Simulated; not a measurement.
# H4P4Fe2C4, PBE: a self-consistent calculation at fixed positions

Program: an electronic-structure code (development build), plane waves with its own PAW datasets. The cell is a known structure type with other elements put in, at an estimated volume. It was generated, and needn't be a real material.

## Input

Lengths are in Å, energies in eV and positions fractional. Keys for the starting density, mixing and convergence are left out.

```yaml
crystal:
  lattice:
    - [0.0, 5.0010894, 0.0]
    - [2.88738165, 0.0, 0.0]
    - [0.0, 0.0, 30.64125151]
  atoms:
    - { symbol: H, position: [0.166665, 0.500005, 0.38513] }
    - { symbol: H, position: [0.666665, 5.0e-06, 0.38513] }
    - { symbol: P, position: [0.166665, 0.500005, 0.41812] }
    - { symbol: P, position: [0.666665, 5.0e-06, 0.41812] }
    - { symbol: Fe, position: [0.0, 0.0, 0.45845], spin: 4.0 }
    - { symbol: Fe, position: [0.5, 0.5, 0.45845], spin: 4.0 }
    - { symbol: P, position: [0.333335, 0.999995, 0.49822] }
    - { symbol: P, position: [0.833335, 0.499995, 0.49822] }
    - { symbol: H, position: [0.333335, 0.999995, 0.53131] }
    - { symbol: H, position: [0.833335, 0.499995, 0.53131] }
    - { symbol: C, position: [0.0, 0.0, 0.61768] }
    - { symbol: C, position: [0.5, 0.5, 0.61768] }
    - { symbol: C, position: [0.333335, 0.999995, 0.61769] }
    - { symbol: C, position: [0.833335, 0.499995, 0.61769] }
kpoints:
  mp_grid: { grid: [4, 6, 1], shift: [0.0, 0.0, 0.5] }
magnetization:
  spin_polarized: true
scf:
  occupations: { method: fermi_dirac, width: 0.0701 }
hamiltonian:
  pseudopotentials: { kind: paw }
  xc: pbe
basis:
  ecutwfc: 420
```

## Result

- Free energy: -13028.7463 eV per cell, -930.6247 eV per atom (its zero depends on the PAW datasets)
- Energy extrapolated to zero smearing: -13028.7126 eV per cell
- Valence electrons: 72
- k-points at the start of the run: 12
- Spin: collinear, with every site's spin moment under 0.01 μB

Electrons near each atom are the smooth valence density's integral over a sphere (radii in Å: H 0.66, P 1.39, Fe 1.40, C 1.06). The spheres may overlap, only waves up to 11 Å⁻¹ are summed, and the values aren't ionic charges.

| Atom | Electrons |
|---|---|
| H 1 | 1.15 |
| H 2 | 1.15 |
| P 3 | 6.06 |
| P 4 | 6.06 |
| Fe 5 | 17.85 |
| Fe 6 | 17.85 |
| P 7 | 6.09 |
| P 8 | 6.09 |
| H 9 | 1.15 |
| H 10 | 1.15 |
| C 11 | 3.75 |
| C 12 | 3.75 |
| C 13 | 3.75 |
| C 14 | 3.75 |

Long-wave Fourier components of the smooth valence density, as its integral over the cell times exp(-iG·r), in electrons:

| h k l | d, Å | Re | Im |
|---|---|---|---|
| 0 0 1 | 30.641 | -64.5 | -3.37 |
| 0 0 2 | 15.321 | 45.4 | 9.80 |
| 0 0 3 | 10.214 | -22.7 | -19.8 |
| 0 0 4 | 7.660 | 4.97 | 30.7 |
| 0 0 5 | 6.128 | 3.42 | -38.1 |
| 0 0 6 | 5.107 | -3.47 | 38.5 |
| 0 0 7 | 4.377 | 0.19 | -31.6 |
| 0 0 8 | 3.830 | 0.98 | 20.3 |
| 0 0 9 | 3.405 | 2.77 | -8.89 |
| 0 0 10 | 3.064 | -10.5 | 0.80 |
| 0 0 11 | 2.786 | 18.8 | 2.88 |
| 0 0 12 | 2.553 | -23.8 | -3.45 |
| 1 1 0 | 2.501 | 18.9 | -3.09 |
| 1 -1 0 | 2.501 | 18.9 | -3.09 |

This state isn't known to be the ground state.
